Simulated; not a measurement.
# MgCl2O2H4, PBE: a self-consistent calculation at fixed positions

Program: an electronic-structure code (development build), plane waves with its own PAW datasets. The cell is strained, with displaced atoms. It was generated, and needn't be a real material.

## Input

Lengths are in Å, energies in eV and positions fractional. Keys for the starting density, mixing and convergence are left out.

```yaml
crystal:
  lattice:
    - [3.633974, 4.317275, -0.043032]
    - [3.762468, -4.428321, -0.082312]
    - [0.629994, -0.025099, -3.673437]
  atoms:
    - { symbol: Mg, position: [0.001438, 0.014897, 0.0157] }
    - { symbol: Cl, position: [0.25071, 0.265206, 0.414453] }
    - { symbol: Cl, position: [0.742864, 0.765502, 0.568639] }
    - { symbol: O, position: [0.225749, 0.779584, 0.011037] }
    - { symbol: O, position: [0.761244, 0.245847, 0.99186] }
    - { symbol: H, position: [0.398064, 0.765228, 0.85932] }
    - { symbol: H, position: [0.227472, 0.605352, 0.126981] }
    - { symbol: H, position: [0.627084, 0.243437, 0.162673] }
    - { symbol: H, position: [0.778768, 0.385421, 0.881655] }
kpoints:
  mp_grid: { grid: [3, 3, 5], shift: [0.5, 0.0, 0.5] }
magnetization:
  spin_polarized: false
scf:
  occupations: { method: fermi_dirac }
  lower_state_search: "off"
hamiltonian:
  pseudopotentials: { kind: paw }
  xc: pbe
basis:
  ecutwfc: 420
```

## Result

- Free energy: -5287.0648 eV per cell, -587.4516 eV per atom (its zero depends on the PAW datasets)
- Energy extrapolated to zero smearing: -5287.0648 eV per cell
- Valence electrons: 40
- k-points at the start of the run: 23
- Spin: not polarised

Electrons near each atom are the smooth valence density's integral over a sphere (radii in Å: Mg 1.40, Cl 1.28, O 0.95, H 0.66). The spheres may overlap, only waves up to 11 Å⁻¹ are summed, and the values aren't ionic charges.

| Atom | Electrons |
|---|---|
| Mg 1 | 9.11 |
| Cl 2 | 6.25 |
| Cl 3 | 6.25 |
| O 4 | 5.87 |
| O 5 | 6.18 |
| H 6 | 0.79 |
| H 7 | 0.86 |
| H 8 | 1.15 |
| H 9 | 1.43 |

Long-wave Fourier components of the smooth valence density, as its integral over the cell times exp(-iG·r), in electrons:

| h k l | d, Å | Re | Im |
|---|---|---|---|
| 0 1 0 | 5.666 | 8.75 | -0.91 |
| 1 0 0 | 5.514 | 8.66 | 0.04 |
| 1 -1 0 | 4.371 | 5.88 | 0.72 |
| 0 0 1 | 3.662 | 11.1 | -1.34 |
| 1 1 0 | 3.633 | 9.97 | -0.56 |
| 0 1 1 | 3.310 | 4.06 | -1.37 |
| 1 0 1 | 3.261 | 3.70 | -0.98 |
| 0 1 -1 | 2.885 | 10.3 | -0.56 |
| 1 0 -1 | 2.876 | 11.5 | 0.70 |
| 1 1 1 | 2.858 | 23.1 | -2.11 |
| 0 2 0 | 2.833 | -8.86 | 1.39 |
| 1 -1 -1 | 2.819 | -8.00 | -0.15 |
| 1 -1 1 | 2.796 | -8.24 | -1.93 |
| 2 0 0 | 2.757 | -8.48 | -1.03 |

This state isn't known to be the ground state.
